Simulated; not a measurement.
# Si8Ca4Cu8, PBE: a self-consistent calculation at fixed positions

Program: an electronic-structure code (development build), plane waves with its own PAW datasets. The cell is a slab in vacuum. It was generated, and needn't be a real material.

## Input

Lengths are in Å, energies in eV and positions fractional. Keys for the starting density, mixing and convergence are left out.

```yaml
crystal:
  lattice:
    - [5.786762, 0.0, 0.0]
    - [1.444071, -3.797505, 0.0]
    - [0.0, 0.0, 27.709717]
  atoms:
    - { symbol: Si, position: [0.504363, 0.221179, 0.124654] }
    - { symbol: Si, position: [0.769018, 0.106991, 0.255376] }
    - { symbol: Si, position: [0.015491, 0.974038, 0.383042] }
    - { symbol: Si, position: [0.309135, 0.753678, 0.527694] }
    - { symbol: Si, position: [0.808637, 0.64178, 0.012104] }
    - { symbol: Si, position: [0.062597, 0.566264, 0.150019] }
    - { symbol: Si, position: [0.39728, 0.275978, 0.293442] }
    - { symbol: Si, position: [0.654145, 0.170816, 0.424821] }
    - { symbol: Ca, position: [0.144269, 0.975507, 0.072625] }
    - { symbol: Ca, position: [0.445517, 0.765885, 0.205011] }
    - { symbol: Ca, position: [0.749128, 0.608638, 0.341218] }
    - { symbol: Ca, position: [0.998047, 0.420705, 0.478808] }
    - { symbol: Cu, position: [0.60391, 0.157351, 0.036519] }
    - { symbol: Cu, position: [0.845053, 0.060213, 0.17931] }
    - { symbol: Cu, position: [0.110594, 0.961205, 0.305884] }
    - { symbol: Cu, position: [0.346514, 0.818809, 0.451252] }
    - { symbol: Cu, position: [0.665607, 0.671972, 0.101055] }
    - { symbol: Cu, position: [0.01353, 0.520457, 0.243452] }
    - { symbol: Cu, position: [0.239284, 0.389367, 0.379762] }
    - { symbol: Cu, position: [0.557984, 0.272084, 0.507234] }
kpoints:
  mp_grid: { grid: [4, 5, 1], shift: [0.0, 0.5, 0.0] }
magnetization:
  spin_polarized: false
scf:
  occupations: { method: fermi_dirac }
  lower_state_search: "off"
hamiltonian:
  pseudopotentials: { kind: paw }
  xc: pbe
basis:
  ecutwfc: 420
```

## Result

- Free energy: -65355.0165 eV per cell, -3267.7508 eV per atom (its zero depends on the PAW datasets)
- Energy extrapolated to zero smearing: -65354.8528 eV per cell
- Valence electrons: 224
- k-points at the start of the run: 11
- Spin: not polarised

Electrons near each atom are the smooth valence density's integral over a sphere (radii in Å: Si 1.40, Ca 1.40, Cu 1.40). The spheres may overlap, only waves up to 11 Å⁻¹ are summed, and the values aren't ionic charges.

| Atom | Electrons |
|---|---|
| Si 1 | 3.60 |
| Si 2 | 3.82 |
| Si 3 | 3.79 |
| Si 4 | 3.54 |
| Si 5 | 3.17 |
| Si 6 | 3.49 |
| Si 7 | 3.45 |
| Si 8 | 3.41 |
| Ca 9 | 8.46 |
| Ca 10 | 8.53 |
| Ca 11 | 8.65 |
| Ca 12 | 8.54 |
| Cu 13 | 18.62 |
| Cu 14 | 19.02 |
| Cu 15 | 18.84 |
| Cu 16 | 18.70 |
| Cu 17 | 18.82 |
| Cu 18 | 18.65 |
| Cu 19 | 18.67 |
| Cu 20 | 18.69 |

Long-wave Fourier components of the smooth valence density, as its integral over the cell times exp(-iG·r), in electrons:

| h k l | d, Å | Re | Im |
|---|---|---|---|
| 0 0 1 | 27.710 | -20.7 | -128 |
| 0 0 2 | 13.855 | 17.4 | -4.03 |
| 0 0 3 | 9.237 | -18.9 | -34.4 |
| 0 0 4 | 6.927 | 22.3 | -9.12 |
| 0 0 5 | 5.542 | -19.4 | -24.4 |
| 1 0 0 | 5.409 | -2.70 | 3.12 |
| 1 0 1 | 5.309 | -0.45 | 19.9 |
| 1 0 -1 | 5.309 | 1.30 | 68.7 |
| 1 0 2 | 5.038 | -8.12 | 17.8 |
| 1 0 -2 | 5.038 | -102 | -10.1 |
| 1 0 3 | 4.668 | 13.1 | 17.0 |
| 1 0 -3 | 4.668 | 17.5 | -49.0 |
| 0 0 6 | 4.618 | 12.4 | -13.3 |
| 1 0 4 | 4.263 | 4.18 | 7.76 |

This state isn't known to be the ground state.
